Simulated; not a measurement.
# RuHf, a composed functional: a self-consistent calculation at fixed positions

Program: an electronic-structure code (development build), plane waves with its own PAW datasets. The cell is a known structure type with other elements put in, at an estimated volume. It was generated, and needn't be a real material.

## Input

Lengths are in Å, energies in eV and positions fractional. Keys for the starting density, mixing and convergence are left out.

```yaml
crystal:
  lattice:
    - [3.314358, 0.0, 0.0]
    - [0.0, 3.314358, 0.0]
    - [0.0, 0.0, 3.314358]
  atoms:
    - { symbol: Ru, position: [0.5, 0.5, 0.5] }
    - { symbol: Hf, position: [0.0, 0.0, 0.0] }
kpoints:
  mp_grid: { grid: [5, 5, 5], shift: [0.5, 0.5, 0.5] }
magnetization:
  spin_polarized: false
scf:
  occupations: { method: fermi_dirac }
  lower_state_search: "off"
hamiltonian:
  pseudopotentials: { kind: paw }
  xc: { exchange: r2scan, correlation: pbesol }
basis:
  ecutwfc: 500
```

## Result

- Free energy: -21644.8193 eV per cell, -10822.4097 eV per atom (its zero depends on the PAW datasets)
- Energy extrapolated to zero smearing: -21644.8019 eV per cell
- Valence electrons: 42
- k-points at the start of the run: 10
- Spin: not polarised

Electrons near each atom are the smooth valence density's integral over a sphere (radii in Å: Ru 1.40, Hf 1.40). The spheres may overlap, only waves up to 11 Å⁻¹ are summed, and the values aren't ionic charges.

| Atom | Electrons |
|---|---|
| Ru 1 | 15.16 |
| Hf 2 | 23.97 |

Long-wave Fourier components of the smooth valence density, as its integral over the cell times exp(-iG·r), in electrons:

| h k l | d, Å | Re | Im |
|---|---|---|---|
| 0 0 1 | 3.314 | 7.92 | 0.00 |
| 0 1 0 | 3.314 | 7.92 | 0.00 |
| 1 0 0 | 3.314 | 7.92 | 0.00 |
| 0 1 1 | 2.344 | 21.6 | 0.00 |
| 0 1 -1 | 2.344 | 21.6 | 0.00 |
| 1 0 1 | 2.344 | 21.6 | 0.00 |
| 1 0 -1 | 2.344 | 21.6 | 0.00 |
| 1 1 0 | 2.344 | 21.6 | 0.00 |
| 1 -1 0 | 2.344 | 21.6 | 0.00 |
| 1 1 1 | 1.913 | 6.26 | 0.00 |
| 1 1 -1 | 1.913 | 6.26 | 0.00 |
| 1 -1 1 | 1.913 | 6.26 | 0.00 |
| 1 -1 -1 | 1.913 | 6.26 | 0.00 |
| 0 0 2 | 1.657 | 13.3 | 0.00 |

This state isn't known to be the ground state.
